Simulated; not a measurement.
# P4Pb8, r2SCAN: a self-consistent calculation at fixed positions

Program: an electronic-structure code (development build), plane waves with its own PAW datasets. The cell is a known structure type with other elements put in, at an estimated volume. It was generated, and needn't be a real material.

## Input

Lengths are in Å, energies in eV and positions fractional. Keys for the starting density, mixing and convergence are left out.

```yaml
crystal:
  lattice:
    - [12.062025, 0.0, 0.0]
    - [0.0, 6.655739, 0.0]
    - [0.0, 0.0, 3.530906]
  atoms:
    - { symbol: P, position: [0.11, 0.395, 0.25] }
    - { symbol: P, position: [0.89, 0.605, 0.75] }
    - { symbol: P, position: [0.61, 0.105, 0.75] }
    - { symbol: P, position: [0.39, 0.895, 0.25] }
    - { symbol: Pb, position: [0.0655, 0.8295, 0.25] }
    - { symbol: Pb, position: [0.9345, 0.1705, 0.75] }
    - { symbol: Pb, position: [0.5655, 0.6705, 0.75] }
    - { symbol: Pb, position: [0.4345, 0.3295, 0.25] }
    - { symbol: Pb, position: [0.715, 0.352, 0.25] }
    - { symbol: Pb, position: [0.285, 0.648, 0.75] }
    - { symbol: Pb, position: [0.215, 0.148, 0.75] }
    - { symbol: Pb, position: [0.785, 0.852, 0.25] }
kpoints:
  mp_grid: { grid: [2, 3, 5], shift: [0.5, 0.5, 0.0] }
magnetization:
  spin_polarized: false
scf:
  occupations: { method: fermi_dirac, width: 0.0193 }
  lower_state_search: "off"
hamiltonian:
  pseudopotentials: { kind: paw }
  xc: r2scan
basis:
  ecutwfc: 500
```

## Result

- Free energy: -98399.1295 eV per cell, -8199.9275 eV per atom (its zero depends on the PAW datasets)
- Energy extrapolated to zero smearing: -98399.1203 eV per cell
- Valence electrons: 132
- k-points at the start of the run: 6
- Spin: not polarised

Electrons near each atom are the smooth valence density's integral over a sphere (radii in Å: P 1.39, Pb 1.40). The spheres may overlap, only waves up to 11 Å⁻¹ are summed, and the values aren't ionic charges.

| Atom | Electrons |
|---|---|
| P 1 | 4.32 |
| P 2 | 4.32 |
| P 3 | 4.32 |
| P 4 | 4.32 |
| Pb 5 | 12.01 |
| Pb 6 | 12.01 |
| Pb 7 | 12.01 |
| Pb 8 | 12.01 |
| Pb 9 | 12.09 |
| Pb 10 | 12.09 |
| Pb 11 | 12.09 |
| Pb 12 | 12.09 |

Long-wave Fourier components of the smooth valence density, as its integral over the cell times exp(-iG·r), in electrons:

| h k l | d, Å | Re | Im |
|---|---|---|---|
| 2 0 0 | 6.031 | -7.57 | 0.00 |
| 1 1 0 | 5.827 | 16.8 | 0.00 |
| 1 -1 0 | 5.827 | 16.8 | 0.00 |
| 2 1 0 | 4.469 | 4.62 | 0.00 |
| 2 -1 0 | 4.469 | -4.62 | 0.00 |
| 3 1 0 | 3.442 | -3.57 | 0.00 |
| 3 -1 0 | 3.442 | -3.57 | 0.00 |
| 1 0 1 | 3.389 | 13.7 | 0.00 |
| 1 0 -1 | 3.389 | -13.7 | 0.00 |
| 0 2 0 | 3.328 | -25.0 | 0.00 |
| 1 2 0 | 3.208 | -14.0 | 0.00 |
| 1 -2 0 | 3.208 | 14.0 | 0.00 |
| 1 1 1 | 3.020 | 26.0 | 0.00 |
| 1 1 -1 | 3.020 | -26.0 | 0.00 |

This state isn't known to be the ground state.
